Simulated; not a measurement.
# F6VHf, a composed functional: a self-consistent calculation at fixed positions

Program: an electronic-structure code (development build), plane waves with its own PAW datasets. The cell is strained, with displaced atoms. It was generated, and needn't be a real material.

## Input

Lengths are in Å, energies in eV and positions fractional. Keys for the starting density, mixing and convergence are left out.

```yaml
crystal:
  lattice:
    - [-0.037546, 3.916106, 4.088718]
    - [3.980285, 0.009155, 4.042016]
    - [4.033474, 3.922595, -0.044034]
  atoms:
    - { symbol: F, position: [0.244114, 0.239486, 0.762826] }
    - { symbol: F, position: [0.752627, 0.760324, 0.241446] }
    - { symbol: F, position: [0.750242, 0.250595, 0.241981] }
    - { symbol: F, position: [0.242138, 0.756897, 0.757384] }
    - { symbol: F, position: [0.244062, 0.763356, 0.244978] }
    - { symbol: F, position: [0.752544, 0.25022, 0.755364] }
    - { symbol: V, position: [0.498682, 0.506351, 0.502857] }
    - { symbol: Hf, position: [0.998668, 0.997993, 0.002888] }
kpoints:
  mp_grid: { grid: [4, 4, 4], shift: [0.0, 0.0, 0.0] }
magnetization:
  spin_polarized: false
scf:
  occupations: { method: fermi_dirac }
  lower_state_search: "off"
hamiltonian:
  pseudopotentials: { kind: paw }
  xc: { exchange: slater, correlation: none }
basis:
  ecutwfc: 420
```

## Result

- Free energy: -22746.9697 eV per cell, -2843.3712 eV per atom (its zero depends on the PAW datasets)
- Energy extrapolated to zero smearing: -22746.8025 eV per cell
- Valence electrons: 81
- k-points at the start of the run: 36
- Spin: not polarised

Electrons near each atom are the smooth valence density's integral over a sphere (radii in Å: F 0.96, V 1.40, Hf 1.40). The spheres may overlap, only waves up to 11 Å⁻¹ are summed, and the values aren't ionic charges.

| Atom | Electrons |
|---|---|
| F 1 | 6.70 |
| F 2 | 6.71 |
| F 3 | 6.71 |
| F 4 | 6.73 |
| F 5 | 6.76 |
| F 6 | 6.75 |
| V 7 | 12.36 |
| Hf 8 | 24.95 |

Long-wave Fourier components of the smooth valence density, as its integral over the cell times exp(-iG·r), in electrons:

| h k l | d, Å | Re | Im |
|---|---|---|---|
| 0 0 1 | 4.666 | 12.8 | -0.21 |
| 1 0 0 | 4.656 | 11.9 | 0.11 |
| 1 1 1 | 4.601 | 11.9 | 0.54 |
| 0 1 0 | 4.586 | 12.4 | 0.62 |
| 1 1 0 | 4.087 | 42.3 | -0.41 |
| 0 1 1 | 4.025 | 42.1 | -1.11 |
| 1 0 1 | 3.915 | 41.7 | -0.13 |
| 1 0 -1 | 2.900 | 14.4 | 0.30 |
| 1 2 1 | 2.836 | 14.1 | -1.01 |
| 2 1 1 | 2.828 | 14.1 | 0.29 |
| 0 1 -1 | 2.826 | 14.2 | 0.36 |
| 1 1 2 | 2.812 | 14.1 | -0.65 |
| 1 -1 0 | 2.801 | 14.0 | -0.65 |
| 1 1 -1 | 2.466 | 7.33 | 0.64 |

This state isn't known to be the ground state.
